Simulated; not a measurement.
# O12Ti4Ga4, PBE: a self-consistent calculation at fixed positions

Program: an electronic-structure code (development build), plane waves with its own PAW datasets. The cell is a known structure type with other elements put in, at an estimated volume. It was generated, and needn't be a real material.

## Input

Lengths are in Å, energies in eV and positions fractional. Keys for the starting density, mixing and convergence are left out.

```yaml
crystal:
  lattice:
    - [0.0, 8.86889411, 0.0]
    - [-2.56022934, 1.47815207, 5.46110403]
    - [2.56022934, 1.47815207, 5.46110403]
  atoms:
    - { symbol: O, position: [0.225815, 0.024185, 0.725815] }
    - { symbol: O, position: [0.725815, 0.524185, 0.225815] }
    - { symbol: O, position: [0.375, 0.57663, 0.17337] }
    - { symbol: O, position: [0.875, 0.07663, 0.67337] }
    - { symbol: O, position: [0.024185, 0.524185, 0.225815] }
    - { symbol: O, position: [0.524185, 0.024185, 0.725815] }
    - { symbol: O, position: [0.274185, 0.475815, 0.774185] }
    - { symbol: O, position: [0.774185, 0.975815, 0.274185] }
    - { symbol: O, position: [0.125, 0.92337, 0.32663] }
    - { symbol: O, position: [0.625, 0.42337, 0.82663] }
    - { symbol: O, position: [0.475815, 0.975815, 0.274185] }
    - { symbol: O, position: [0.975815, 0.475815, 0.774185] }
    - { symbol: Ti, position: [0.0, 0.0, 0.0], spin: 1.0 }
    - { symbol: Ti, position: [0.5, 0.5, 0.5], spin: 1.0 }
    - { symbol: Ti, position: [0.25, 0.25, 0.25], spin: 1.0 }
    - { symbol: Ti, position: [0.75, 0.75, 0.75], spin: 1.0 }
    - { symbol: Ga, position: [0.375, 0.875, 0.875] }
    - { symbol: Ga, position: [0.875, 0.375, 0.375] }
    - { symbol: Ga, position: [0.125, 0.625, 0.625] }
    - { symbol: Ga, position: [0.625, 0.125, 0.125] }
kpoints:
  mp_grid: { grid: [2, 4, 4], shift: [0.5, 0.0, 0.0] }
magnetization:
  spin_polarized: true
scf:
  occupations: { method: fermi_dirac, width: 0.0286 }
hamiltonian:
  pseudopotentials: { kind: paw }
  xc: pbe
basis:
  ecutwfc: 420
```

## Result

- Free energy: -31931.2000 eV per cell, -1596.5600 eV per atom (its zero depends on the PAW datasets)
- Energy extrapolated to zero smearing: -31931.1878 eV per cell
- Valence electrons: 172
- k-points at the start of the run: 16 (the crystal's symmetry wasn't imposed)
- Spin: collinear
- Total spin moment of the cell: about 4.0 μB

Electrons near each atom are the smooth valence density's integral over a sphere (radii in Å: O 0.95, Ti 1.40, Ga 1.40). The spheres may overlap, only waves up to 11 Å⁻¹ are summed, and the values aren't ionic charges. The spin moments are the program's own, from other spheres that don't overlap.

| Atom | Electrons | Spin moment, μB |
|---|---|---|
| O 1 | 5.92 | -0.02 |
| O 2 | 5.92 | -0.01 |
| O 3 | 5.92 | -0.02 |
| O 4 | 5.92 | -0.02 |
| O 5 | 5.92 | -0.02 |
| O 6 | 5.92 | -0.02 |
| O 7 | 5.92 | -0.02 |
| O 8 | 5.92 | -0.02 |
| O 9 | 5.92 | -0.02 |
| O 10 | 5.92 | -0.02 |
| O 11 | 5.92 | -0.02 |
| O 12 | 5.92 | -0.02 |
| Ti 13 | 10.54 | 0.82 |
| Ti 14 | 10.54 | 0.82 |
| Ti 15 | 10.54 | 0.82 |
| Ti 16 | 10.54 | 0.82 |
| Ga 17 | 16.44 | 0.00 |
| Ga 18 | 16.45 | 0.00 |
| Ga 19 | 16.45 | 0.00 |
| Ga 20 | 16.45 | 0.00 |

Long-wave Fourier components of the smooth valence density, as its integral over the cell times exp(-iG·r), in electrons:

| h k l | d, Å | Re | Im |
|---|---|---|---|
| 1 1 1 | 5.271 | -0.01 | -0.01 |
| 0 0 1 | 4.636 | 0.03 | -0.03 |
| 0 1 0 | 4.636 | -0.03 | 0.03 |
| 1 0 1 | 4.280 | 0.02 | 0.00 |
| 2 0 0 | 4.280 | -0.03 | 0.00 |
| 1 -1 -1 | 4.140 | 0.01 | 0.02 |
| 2 1 1 | 3.900 | -14.7 | 0.00 |
| 1 0 -1 | 3.900 | -14.6 | 0.00 |
| 1 -1 0 | 3.900 | -14.7 | 0.00 |
| 1 1 2 | 3.009 | 72.0 | 0.00 |
| 1 2 1 | 3.009 | 72.0 | 0.00 |
| 2 -1 -1 | 3.009 | 72.0 | 0.00 |
| 2 0 -1 | 2.984 | 0.07 | -0.05 |
| 2 -1 0 | 2.984 | 0.00 | 0.04 |

This state isn't known to be the ground state.
